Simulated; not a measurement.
# Y2Te2, PBE: a self-consistent calculation at fixed positions

Program: an electronic-structure code (development build), plane waves with its own PAW datasets. The cell is strained, with displaced atoms. It was generated, and needn't be a real material.

## Input

Lengths are in Å, energies in eV and positions fractional. Keys for the starting density, mixing and convergence are left out.

```yaml
crystal:
  lattice:
    - [-3.03159, 6.03795, 3.004093]
    - [2.998754, -0.015743, 3.002742]
    - [2.991875, 3.00355, -0.008864]
  atoms:
    - { symbol: "Y", position: [0.221971, 0.723837, 0.522538] }
    - { symbol: "Y", position: [0.747691, 0.267851, 0.451499] }
    - { symbol: Te, position: [0.974488, 0.973753, 0.046396] }
    - { symbol: Te, position: [0.53031, 0.492343, 0.030887] }
kpoints:
  mp_grid: { grid: [3, 5, 5], shift: [0.5, 0.0, 0.5] }
magnetization:
  spin_polarized: false
scf:
  occupations: { method: fermi_dirac }
  lower_state_search: "off"
hamiltonian:
  pseudopotentials: { kind: paw }
  xc: pbe
basis:
  ecutwfc: 420
```

## Result

- Free energy: -21661.2950 eV per cell, -5415.3238 eV per atom (its zero depends on the PAW datasets)
- Energy extrapolated to zero smearing: -21661.2604 eV per cell
- Valence electrons: 54
- k-points at the start of the run: 38
- Spin: not polarised

Electrons near each atom are the smooth valence density's integral over a sphere (radii in Å: Y 1.40, Te 1.40). The spheres may overlap, only waves up to 11 Å⁻¹ are summed, and the values aren't ionic charges.

| Atom | Electrons |
|---|---|
| Y 1 | 8.89 |
| Y 2 | 9.17 |
| Te 3 | 14.41 |
| Te 4 | 14.38 |

Long-wave Fourier components of the smooth valence density, as its integral over the cell times exp(-iG·r), in electrons:

| h k l | d, Å | Re | Im |
|---|---|---|---|
| 1 0 0 | 6.967 | 1.58 | 5.16 |
| 1 0 1 | 3.630 | 2.52 | 2.96 |
| 0 1 0 | 3.630 | -1.95 | 1.15 |
| 0 1 1 | 3.612 | -1.09 | 0.17 |
| 2 0 0 | 3.484 | 8.06 | -2.94 |
| 1 -1 0 | 3.483 | 8.73 | -3.44 |
| 0 0 1 | 3.472 | 8.66 | -6.14 |
| 1 1 1 | 3.458 | 8.60 | -5.65 |
| 2 0 1 | 3.015 | 27.5 | -1.98 |
| 1 1 0 | 3.007 | 28.4 | 2.90 |
| 1 -1 -1 | 3.003 | 28.7 | 2.09 |
| 2 -1 0 | 2.771 | 0.47 | 4.93 |
| 1 0 -1 | 2.760 | -3.77 | 3.71 |
| 2 1 1 | 2.755 | 0.33 | 5.81 |

This state isn't known to be the ground state.
